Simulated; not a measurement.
# Au2Cs2Cl6, LDA: a self-consistent calculation at fixed positions

Program: an electronic-structure code (development build), plane waves with its own PAW datasets. The cell is a slab in vacuum. It was generated, and needn't be a real material.

## Input

Lengths are in Å, energies in eV and positions fractional. Keys for the starting density, mixing and convergence are left out.

```yaml
crystal:
  lattice:
    - [7.776276, 0.0, 0.0]
    - [3.815869, -6.656222, 0.0]
    - [0.0, 0.0, 22.0762777]
  atoms:
    - { symbol: Au, position: [0.69534, 0.734743, 0.61497132] }
    - { symbol: Au, position: [0.371543, 0.381538, 0.47464095] }
    - { symbol: Cs, position: [0.026107, 0.02944, 0.5419625] }
    - { symbol: Cs, position: [0.689615, 0.715167, 0.39759548] }
    - { symbol: Cl, position: [0.63361, 0.229386, 0.41006199] }
    - { symbol: Cl, position: [0.070661, 0.531602, 0.52567551] }
    - { symbol: Cl, position: [0.188534, 0.18425, 0.38502868] }
    - { symbol: Cl, position: [0.178563, 0.748221, 0.39054583] }
    - { symbol: Cl, position: [0.526727, 0.574473, 0.54345563] }
    - { symbol: Cl, position: [0.531248, 0.01858, 0.54383969] }
kpoints:
  mp_grid: { grid: [3, 3, 1], shift: [0.5, 0.5, 0.0] }
magnetization:
  spin_polarized: false
scf:
  occupations: { method: fermi_dirac }
  lower_state_search: "off"
hamiltonian:
  pseudopotentials: { kind: paw }
  xc: lda
efield:
  axis: 3
  dipole_correction: true
basis:
  ecutwfc: 420
```

## Result

- Free energy: -43008.7608 eV per cell, -4300.8761 eV per atom (its zero depends on the PAW datasets)
- Energy extrapolated to zero smearing: -43008.6530 eV per cell
- Valence electrons: 98
- k-points at the start of the run: 5
- Spin: not polarised

Electrons near each atom are the smooth valence density's integral over a sphere (radii in Å: Au 1.40, Cs 1.40, Cl 1.28). The spheres may overlap, only waves up to 11 Å⁻¹ are summed, and the values aren't ionic charges.

| Atom | Electrons |
|---|---|
| Au 1 | 17.58 |
| Au 2 | 17.71 |
| Cs 3 | 6.65 |
| Cs 4 | 6.65 |
| Cl 5 | 6.18 |
| Cl 6 | 6.17 |
| Cl 7 | 5.97 |
| Cl 8 | 5.98 |
| Cl 9 | 6.05 |
| Cl 10 | 6.08 |

Long-wave Fourier components of the smooth valence density, as the integral over the cell of the density times exp(-iG·r), in electrons:

| h k l | d, Å | Re | Im |
|---|---|---|---|
| 0 0 1 | 22.076 | -84.7 | -1.45 |
| 0 0 2 | 11.038 | 51.7 | 1.58 |
| 0 0 3 | 7.359 | -15.0 | -0.08 |
| 1 0 0 | 6.746 | -19.0 | 1.73 |
| 1 1 0 | 6.683 | -14.8 | 8.47 |
| 0 1 0 | 6.656 | -11.1 | 8.52 |
| 1 0 1 | 6.452 | 3.66 | -0.87 |
| 1 0 -1 | 6.452 | 30.6 | 3.51 |
| 1 1 1 | 6.396 | 17.6 | -19.6 |
| 1 1 -1 | 6.396 | 3.86 | -1.57 |
| 0 1 1 | 6.373 | -1.39 | -3.32 |
| 0 1 -1 | 6.373 | 23.5 | -4.67 |
| 1 0 2 | 5.756 | 7.51 | -6.63 |
| 1 0 -2 | 5.756 | -32.2 | -11.0 |

This state isn't known to be the ground state.
